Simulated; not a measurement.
# Br6In2, a composed functional: a self-consistent calculation at fixed positions

Program: an electronic-structure code (development build), plane waves with its own PAW datasets. The cell is a known structure type with other elements put in, then strained and with its atoms displaced. It was generated, and needn't be a real material.

## Input

Lengths are in Å, energies in eV and positions fractional. Keys for the starting density, mixing and convergence are left out.

```yaml
crystal:
  lattice:
    - [3.185083, 5.505684, 0.047591]
    - [3.194831, -5.511317, -0.072817]
    - [2.101916, -0.07053, -6.310386]
  atoms:
    - { symbol: Br, position: [0.434399, 0.100592, 0.235849] }
    - { symbol: Br, position: [0.992057, 0.585677, 0.791988] }
    - { symbol: Br, position: [0.618149, 0.946103, 0.782744] }
    - { symbol: Br, position: [0.042271, 0.381311, 0.224456] }
    - { symbol: Br, position: [0.203298, 0.2032, 0.800678] }
    - { symbol: Br, position: [0.796691, 0.798581, 0.226002] }
    - { symbol: In, position: [0.190345, 0.853535, 0.023744] }
    - { symbol: In, position: [0.865674, 0.167836, 0.023191] }
kpoints:
  mp_grid: { grid: [2, 2, 2], shift: [0, 0, 0] }
magnetization:
  spin_polarized: false
scf:
  occupations: { method: fermi_dirac, width: 0.022 }
hamiltonian:
  pseudopotentials: { kind: paw }
  xc: { preset: r2scan0, exx: 0.16 }
basis:
  ecutwfc: 500
```

## Result

The hybrid ran on the mesh above. Its free energy and density were then corrected to a 4×4×3 mesh, by adding the change that an r2SCAN run showed between the two meshes.

- Free energy: -27981.0118 eV per cell, -3497.6265 eV per atom (its zero depends on the PAW datasets)
- Valence electrons: 68
- k-points at the start of the run: 8
- Spin: not polarised

Electrons near each atom are the smooth valence density's integral over a sphere (radii in Å: Br 1.40, In 1.40). The spheres may overlap, only waves up to 11 Å⁻¹ are summed, and the values aren't ionic charges.

| Atom | Electrons |
|---|---|
| Br 1 | 6.24 |
| Br 2 | 6.31 |
| Br 3 | 6.22 |
| Br 4 | 6.55 |
| Br 5 | 6.43 |
| Br 6 | 6.41 |
| In 7 | 11.70 |
| In 8 | 12.32 |

Long-wave Fourier components of the smooth valence density, as the integral over the cell of the density times exp(-iG·r), in electrons:

| h k l | d, Å | Re | Im |
|---|---|---|---|
| 0 0 1 | 6.301 | 28.6 | -3.61 |
| 1 -1 0 | 5.508 | -10.7 | 2.71 |
| 1 0 0 | 5.311 | 15.4 | -1.54 |
| 0 1 0 | 5.288 | 15.4 | -3.03 |
| 0 1 1 | 4.793 | 9.88 | -3.01 |
| 1 0 1 | 4.742 | 13.8 | -2.75 |
| 1 -1 -1 | 4.192 | -6.26 | 1.41 |
| 1 -1 1 | 4.103 | -8.94 | 1.20 |
| 1 0 -1 | 3.608 | 8.41 | -1.25 |
| 0 1 -1 | 3.572 | 10.4 | 0.33 |
| 0 0 2 | 3.150 | -2.01 | -2.32 |
| 1 1 1 | 3.146 | 11.1 | -5.35 |
| 2 -1 0 | 3.146 | -16.9 | 5.59 |
| 0 1 2 | 3.136 | 6.14 | -1.63 |

This state isn't known to be the ground state.
